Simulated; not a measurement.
# Sn2O4, RPBE: a self-consistent calculation at fixed positions

Program: an electronic-structure code (development build), plane waves with its own PAW datasets. The cell matches entry 1526637 of the Crystallography Open Database, at 0.972 times its volume per atom.

## Input

Lengths are in Å, energies in eV and positions fractional. Keys for the starting density, mixing and convergence are left out.

```yaml
crystal:
  lattice:
    - [4.69209353, 0.0, 0.0]
    - [0.0, 4.69209353, 0.0]
    - [0.0, 0.0, 3.17098942]
  atoms:
    - { symbol: Sn, position: [0.0, 0.0, 0.0] }
    - { symbol: Sn, position: [0.5, 0.5, 0.5] }
    - { symbol: O, position: [0.307, 0.307, 0.0] }
    - { symbol: O, position: [0.193, 0.807, 0.5] }
    - { symbol: O, position: [0.693, 0.693, 0.0] }
    - { symbol: O, position: [0.807, 0.193, 0.5] }
kpoints:
  mp_grid: { grid: [4, 4, 6], shift: [0.0, 0.0, 0.5] }
magnetization:
  spin_polarized: false
scf:
  occupations: { method: fermi_dirac, width: 0.0122 }
  lower_state_search: "off"
hamiltonian:
  pseudopotentials: { kind: paw }
  xc: rpbe
basis:
  ecutwfc: 420
```

## Result

- Free energy: -14341.5416 eV per cell, -2390.2569 eV per atom (its zero depends on the PAW datasets)
- Energy extrapolated to zero smearing: -14341.5416 eV per cell
- Valence electrons: 52
- k-points at the start of the run: 18
- Spin: not polarised

Electrons near each atom are the smooth valence density's integral over a sphere (radii in Å: Sn 1.40, O 0.95). The spheres may overlap, only waves up to 11 Å⁻¹ are summed, and the values aren't ionic charges.

| Atom | Electrons |
|---|---|
| Sn 1 | 12.85 |
| Sn 2 | 12.85 |
| O 3 | 5.82 |
| O 4 | 5.82 |
| O 5 | 5.82 |
| O 6 | 5.82 |

Long-wave Fourier components of the smooth valence density, as its integral over the cell times exp(-iG·r), in electrons:

| h k l | d, Å | Re | Im |
|---|---|---|---|
| 1 1 0 | 3.318 | 19.6 | 0.00 |
| 1 -1 0 | 3.318 | 19.6 | 0.00 |
| 0 1 1 | 2.627 | 8.58 | 0.00 |
| 0 1 -1 | 2.627 | 8.58 | 0.00 |
| 1 0 1 | 2.627 | 8.58 | 0.00 |
| 1 0 -1 | 2.627 | 8.58 | 0.00 |
| 0 2 0 | 2.346 | 1.83 | 0.00 |
| 2 0 0 | 2.346 | 1.83 | 0.00 |
| 1 1 1 | 2.292 | -12.8 | 0.00 |
| 1 1 -1 | 2.292 | -12.8 | 0.00 |
| 1 -1 1 | 2.292 | 12.8 | 0.00 |
| 1 -1 -1 | 2.292 | 12.8 | 0.00 |
| 1 2 0 | 2.098 | 8.04 | 0.00 |
| 1 -2 0 | 2.098 | -8.04 | 0.00 |

This state isn't known to be the ground state.
